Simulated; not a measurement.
# Se2, PBE: a self-consistent calculation at fixed positions

Program: an electronic-structure code (development build), plane waves with its own PAW datasets. The system is an isolated atom, molecule or cluster in a periodic box.

## Input

Lengths are in Å, energies in eV and positions fractional. Keys for the starting density, mixing and convergence are left out.

```yaml
crystal:
  lattice:
    - [7.036273, 0.0, 0.0]
    - [0.0, 6.926241, 0.0]
    - [0.0, 0.0, 7.561082]
  atoms:
    - { symbol: Se, position: [0.035553, 0.686509, 0.734871] }
    - { symbol: Se, position: [0.851037, 0.82415, 0.445927] }
kpoints:
  mp_grid: { grid: [1, 1, 1], shift: [0.0, 0.0, 0.0] }
magnetization:
  spin_polarized: false
scf:
  occupations: { method: fermi_dirac }
  lower_state_search: "off"
hamiltonian:
  pseudopotentials: { kind: paw }
  xc: pbe
basis:
  ecutwfc: 420
```

## Result

- Free energy: -10935.3133 eV per cell, -5467.6567 eV per atom (its zero depends on the PAW datasets)
- Energy extrapolated to zero smearing: -10935.1749 eV per cell
- Valence electrons: 32
- k-points at the start of the run: 1
- Spin: not polarised

Electrons near each atom are the smooth valence density's integral over a sphere (radii in Å: Se 1.40). The spheres may overlap, only waves up to 11 Å⁻¹ are summed, and the values aren't ionic charges.

| Atom | Electrons |
|---|---|
| Se 1 | 14.52 |
| Se 2 | 14.51 |

Long-wave Fourier components of the smooth valence density, as its integral over the cell times exp(-iG·r), in electrons:

| h k l | d, Å | Re | Im |
|---|---|---|---|
| 0 0 1 | 7.561 | -15.5 | 9.89 |
| 1 0 0 | 7.036 | 23.0 | 8.58 |
| 0 1 0 | 6.926 | 0.89 | 26.6 |
| 1 0 1 | 5.151 | -2.38 | 0.51 |
| 1 0 -1 | 5.151 | -15.6 | -20.6 |
| 0 1 1 | 5.107 | -13.7 | -20.0 |
| 0 1 -1 | 5.107 | 3.26 | -5.51 |
| 1 1 0 | 4.936 | -8.47 | 25.3 |
| 1 -1 0 | 4.936 | 5.49 | -13.4 |
| 1 1 1 | 4.133 | -3.06 | -12.2 |
| 1 1 -1 | 4.133 | 14.3 | -11.6 |
| 1 -1 1 | 4.133 | -1.53 | -8.49 |
| 1 -1 -1 | 4.133 | -20.6 | 14.5 |
| 0 0 2 | 3.780 | -2.46 | 5.29 |

This state isn't known to be the ground state.
